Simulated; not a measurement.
# Si2Pt2Sm, r2SCAN: a self-consistent calculation at fixed positions

Program: an electronic-structure code (development build), plane waves with its own PAW datasets. The cell is a known structure type with other elements put in, then strained and with its atoms displaced. It was generated, and needn't be a real material.

## Input

Lengths are in Å, energies in eV and positions fractional. Keys for the starting density, mixing and convergence are left out.

```yaml
crystal:
  lattice:
    - [-0.015634, 4.191161, 0.053357]
    - [4.174927, -0.015634, -0.030927]
    - [2.115097, 2.026603, -4.775686]
  atoms:
    - { symbol: Si, position: [0.308863, 0.366702, 0.228286] }
    - { symbol: Si, position: [0.646149, 0.561284, 0.816814] }
    - { symbol: Pt, position: [0.688089, 0.262007, 0.47695] }
    - { symbol: Pt, position: [0.278802, 0.716003, 0.497531] }
    - { symbol: Sm, position: [0.013498, 0.952097, 0.018695] }
kpoints:
  mp_grid: { grid: [5, 5, 4], shift: [0.0, 0.5, 0.5] }
magnetization:
  spin_polarized: false
scf:
  occupations: { method: fermi_dirac }
  lower_state_search: standard
hamiltonian:
  pseudopotentials: { kind: paw }
  xc: r2scan
basis:
  ecutwfc: 500
```

## Result

- Free energy: -34608.5098 eV per cell, -6921.7020 eV per atom (its zero depends on the PAW datasets)
- Energy extrapolated to zero smearing: -34608.4136 eV per cell
- Valence electrons: 60
- k-points at the start of the run: 50
- Spin: not polarised

Electrons near each atom are the smooth valence density's integral over a sphere (radii in Å: Si 1.40, Pt 1.40, Sm 1.40). The spheres may overlap, only waves up to 11 Å⁻¹ are summed, and the values aren't ionic charges.

| Atom | Electrons |
|---|---|
| Si 1 | 4.19 |
| Si 2 | 3.75 |
| Pt 3 | 17.29 |
| Pt 4 | 17.26 |
| Sm 5 | 13.81 |

Long-wave Fourier components of the smooth valence density, as its integral over the cell times exp(-iG·r), in electrons:

| h k l | d, Å | Re | Im |
|---|---|---|---|
| 0 0 1 | 4.785 | -15.6 | -3.99 |
| 1 0 0 | 3.875 | 1.45 | -1.96 |
| 0 1 1 | 3.847 | 9.64 | 2.02 |
| 0 1 0 | 3.806 | 3.38 | 2.22 |
| 1 0 1 | 3.803 | 15.6 | -0.50 |
| 1 -1 0 | 2.968 | -9.81 | -4.09 |
| 1 1 1 | 2.947 | -10.0 | -4.01 |
| 1 0 -1 | 2.570 | 12.0 | 0.52 |
| 1 -1 -1 | 2.555 | 24.0 | -2.69 |
| 0 1 2 | 2.553 | 7.31 | 0.40 |
| 1 1 0 | 2.518 | 24.4 | 4.60 |
| 0 1 -1 | 2.517 | 10.5 | 2.92 |
| 1 0 2 | 2.508 | -0.44 | -4.10 |
| 1 1 2 | 2.501 | 24.0 | 5.56 |

This state isn't known to be the ground state.
